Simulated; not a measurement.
# I2Bi2Cd2Se4, r2SCAN: a self-consistent calculation at fixed positions

Program: an electronic-structure code (development build), plane waves with its own PAW datasets. The cell is a crystal's, with a point defect. It was generated, and needn't be a real material.

## Input

Lengths are in Å, energies in eV and positions fractional. Keys for the starting density, mixing and convergence are left out.

```yaml
crystal:
  lattice:
    - [0.043577, 4.231303, -0.011297]
    - [6.987568, -2.044656, 0.078747]
    - [0.051587, 0.029093, -10.225691]
  atoms:
    - { symbol: I, position: [0.276976, 0.542857, 0.312428] }
    - { symbol: Bi, position: [0.704927, 0.421704, 0.685383] }
    - { symbol: Cd, position: [0.001234, 0.990549, 0.495583] }
    - { symbol: Cd, position: [0.019743, 0.028353, 0.987826] }
    - { symbol: Bi, position: [0.356626, 0.730155, 0.929732] }
    - { symbol: I, position: [0.632517, 0.278625, 0.065873] }
    - { symbol: Se, position: [0.963085, 0.839499, 0.258535] }
    - { symbol: Se, position: [0.078011, 0.159936, 0.739248] }
    - { symbol: Se, position: [0.338014, 0.721664, 0.552921] }
    - { symbol: Se, position: [0.581022, 0.278841, 0.436899] }
kpoints:
  mp_grid: { grid: [5, 3, 2], shift: [0.5, 0.5, 0.0] }
magnetization:
  spin_polarized: false
scf:
  occupations: { method: fermi_dirac, width: 0.0372 }
  lower_state_search: "off"
hamiltonian:
  pseudopotentials: { kind: paw }
  xc: r2scan
basis:
  ecutwfc: 500
```

## Result

- Free energy: -78327.0848 eV per cell, -7832.7085 eV per atom (its zero depends on the PAW datasets)
- Energy extrapolated to zero smearing: -78327.0723 eV per cell
- Valence electrons: 168
- k-points at the start of the run: 16
- Spin: not polarised

Electrons near each atom are the smooth valence density's integral over a sphere (radii in Å: I 1.40, Bi 1.40, Cd 1.40, Se 1.40). The spheres may overlap, only waves up to 11 Å⁻¹ are summed, and the values aren't ionic charges.

| Atom | Electrons |
|---|---|
| I 1 | 14.92 |
| Bi 2 | 12.62 |
| Cd 3 | 18.63 |
| Cd 4 | 18.70 |
| Bi 5 | 12.70 |
| I 6 | 15.11 |
| Se 7 | 14.86 |
| Se 8 | 15.01 |
| Se 9 | 14.89 |
| Se 10 | 14.93 |

Long-wave Fourier components of the smooth valence density, as its integral over the cell times exp(-iG·r), in electrons:

| h k l | d, Å | Re | Im |
|---|---|---|---|
| 0 0 1 | 10.226 | -14.9 | -2.53 |
| 0 1 0 | 7.008 | 16.5 | -6.23 |
| 0 1 -1 | 5.796 | -2.83 | -9.97 |
| 0 1 1 | 5.766 | 21.5 | -1.20 |
| 0 0 2 | 5.113 | 26.2 | 4.59 |
| 0 1 -2 | 4.141 | 34.9 | -3.32 |
| 0 1 2 | 4.120 | 18.3 | -0.23 |
| 1 0 0 | 4.073 | 17.6 | -11.0 |
| 1 -1 0 | 4.027 | 20.0 | -6.70 |
| 1 0 1 | 3.789 | 5.64 | 6.71 |
| 1 0 -1 | 3.779 | 1.35 | 3.21 |
| 1 -1 1 | 3.756 | -9.78 | 2.17 |
| 1 -1 -1 | 3.738 | 8.88 | 1.05 |
| 0 2 0 | 3.504 | -8.86 | 0.22 |

This state isn't known to be the ground state.
